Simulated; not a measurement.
# CdCl2O2H2, r2SCAN: a self-consistent calculation at fixed positions

Program: an electronic-structure code (development build), plane waves with its own PAW datasets. The cell is a crystal's, with a point defect. It was generated, and needn't be a real material.

## Input

Lengths are in Å, energies in eV and positions fractional. Keys for the starting density, mixing and convergence are left out.

```yaml
crystal:
  lattice:
    - [1.858662, 3.113468, 0.008299]
    - [-1.807376, 3.083858, 0.008759]
    - [-0.00129, 0.027635, 10.458223]
  atoms:
    - { symbol: Cd, position: [0.314283, 0.342632, 0.000882] }
    - { symbol: Cl, position: [0.340956, 0.328365, 0.340213] }
    - { symbol: Cl, position: [0.6669, 0.656348, 0.836131] }
    - { symbol: O, position: [0.000174, 0.005037, 0.10131] }
    - { symbol: O, position: [0.994249, 0.000878, 0.599137] }
    - { symbol: H, position: [0.994746, 0.014295, 0.003278] }
    - { symbol: H, position: [0.996074, 0.996426, 0.499683] }
kpoints:
  mp_grid: { grid: [6, 6, 2], shift: [0.5, 0.5, 0.0] }
magnetization:
  spin_polarized: false
scf:
  occupations: { method: fermi_dirac, width: 0.0539 }
  lower_state_search: "off"
hamiltonian:
  pseudopotentials: { kind: paw }
  xc: r2scan
basis:
  ecutwfc: 500
```

## Result

- Free energy: -11600.0714 eV per cell, -1657.1531 eV per atom (its zero depends on the PAW datasets)
- Energy extrapolated to zero smearing: -11600.0103 eV per cell
- Valence electrons: 48
- k-points at the start of the run: 36
- Spin: not polarised

Electrons near each atom are the smooth valence density's integral over a sphere (radii in Å: Cd 1.40, Cl 1.28, O 0.95, H 0.66). The spheres may overlap, only waves up to 11 Å⁻¹ are summed, and the values aren't ionic charges.

| Atom | Electrons |
|---|---|
| Cd 1 | 18.65 |
| Cl 2 | 5.88 |
| Cl 3 | 6.16 |
| O 4 | 5.72 |
| O 5 | 5.41 |
| H 6 | 0.99 |
| H 7 | 0.88 |

Long-wave Fourier components of the smooth valence density, as its integral over the cell times exp(-iG·r), in electrons:

| h k l | d, Å | Re | Im |
|---|---|---|---|
| 0 0 1 | 10.458 | 18.9 | -0.09 |
| 0 0 2 | 5.229 | 16.9 | -0.78 |
| 0 0 3 | 3.486 | 14.3 | -0.52 |
| 1 0 0 | 3.178 | 0.84 | -12.4 |
| 0 1 0 | 3.133 | -1.26 | -11.9 |
| 1 1 0 | 3.098 | -0.90 | 11.3 |
| 1 0 1 | 3.043 | -10.3 | -9.45 |
| 1 0 -1 | 3.038 | 0.12 | -9.36 |
| 0 1 1 | 3.003 | -12.5 | -8.63 |
| 0 1 -1 | 2.998 | -2.28 | -7.86 |
| 1 1 1 | 2.975 | -2.16 | 7.64 |
| 1 1 -1 | 2.966 | -12.1 | 7.66 |
| 1 0 2 | 2.719 | -0.22 | -22.2 |
| 1 0 -2 | 2.713 | -0.07 | -1.08 |

This state isn't known to be the ground state.
